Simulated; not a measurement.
# In4Br8Cr2, PBE: a self-consistent calculation at fixed positions

Program: an electronic-structure code (development build), plane waves with its own PAW datasets. The cell is a slab in vacuum. It was generated, and needn't be a real material.

## Input

Lengths are in Å, energies in eV and positions fractional. Keys for the starting density, mixing and convergence are left out.

```yaml
crystal:
  lattice:
    - [4.275659, 0.0, 0.0]
    - [-0.115727, -11.958006, 0.0]
    - [0.0, 0.0, 15.460424]
  atoms:
    - { symbol: In, position: [0.548424, 0.825232, 0.04921] }
    - { symbol: In, position: [0.451796, 0.294317, 0.369147] }
    - { symbol: In, position: [0.500306, 0.172232, 0.148103] }
    - { symbol: In, position: [0.481966, 0.654657, 0.282593] }
    - { symbol: Br, position: [0.973573, 0.781324, 0.372987] }
    - { symbol: Br, position: [0.006744, 0.283755, 0.026673] }
    - { symbol: Br, position: [0.956863, 0.191341, 0.28202] }
    - { symbol: Br, position: [0.995287, 0.707472, 0.145047] }
    - { symbol: Cr, position: [0.963368, 0.978703, 0.326602] }
    - { symbol: Cr, position: [0.994949, 0.469472, 0.088683] }
    - { symbol: Br, position: [0.426438, 0.005727, 0.458123] }
    - { symbol: Br, position: [0.520346, 0.496559, 0.4362] }
    - { symbol: Br, position: [0.533973, 0.941016, 0.213769] }
    - { symbol: Br, position: [0.448785, 0.427163, 0.216982] }
kpoints:
  mp_grid: { grid: [4, 2, 1], shift: [0.0, 0.0, 0.0] }
magnetization:
  spin_polarized: false
scf:
  occupations: { method: fermi_dirac }
  lower_state_search: "off"
hamiltonian:
  pseudopotentials: { kind: paw }
  xc: pbe
basis:
  ecutwfc: 420
```

## Result

- Free energy: -51412.1813 eV per cell, -3672.2987 eV per atom (its zero depends on the PAW datasets)
- Energy extrapolated to zero smearing: -51411.7845 eV per cell
- Valence electrons: 136
- k-points at the start of the run: 6
- Spin: not polarised

Electrons near each atom are the smooth valence density's integral over a sphere (radii in Å: In 1.40, Br 1.40, Cr 1.40). The spheres may overlap, only waves up to 11 Å⁻¹ are summed, and the values aren't ionic charges.

| Atom | Electrons |
|---|---|
| In 1 | 11.29 |
| In 2 | 11.40 |
| In 3 | 11.32 |
| In 4 | 11.33 |
| Br 5 | 6.08 |
| Br 6 | 6.08 |
| Br 7 | 6.15 |
| Br 8 | 6.07 |
| Cr 9 | 12.88 |
| Cr 10 | 12.79 |
| Br 11 | 5.95 |
| Br 12 | 6.06 |
| Br 13 | 6.10 |
| Br 14 | 6.07 |

Long-wave Fourier components of the smooth valence density, as its integral over the cell times exp(-iG·r), in electrons:

| h k l | d, Å | Re | Im |
|---|---|---|---|
| 0 0 1 | 15.460 | 8.36 | -90.5 |
| 0 1 0 | 11.958 | 1.92 | -3.06 |
| 0 1 1 | 9.459 | -10.6 | -1.49 |
| 0 1 -1 | 9.459 | -6.84 | 4.16 |
| 0 0 2 | 7.730 | -10.0 | 0.22 |
| 0 1 2 | 6.492 | -5.84 | 9.45 |
| 0 1 -2 | 6.492 | -5.57 | -10.6 |
| 0 2 0 | 5.979 | -2.97 | 9.19 |
| 0 2 1 | 5.577 | -11.8 | 7.49 |
| 0 2 -1 | 5.577 | -9.77 | 2.98 |
| 0 0 3 | 5.154 | 15.7 | -24.4 |
| 0 1 3 | 4.733 | 0.97 | 12.9 |
| 0 1 -3 | 4.733 | 9.90 | -2.08 |
| 0 2 2 | 4.729 | -1.63 | 17.5 |

This state isn't known to be the ground state.
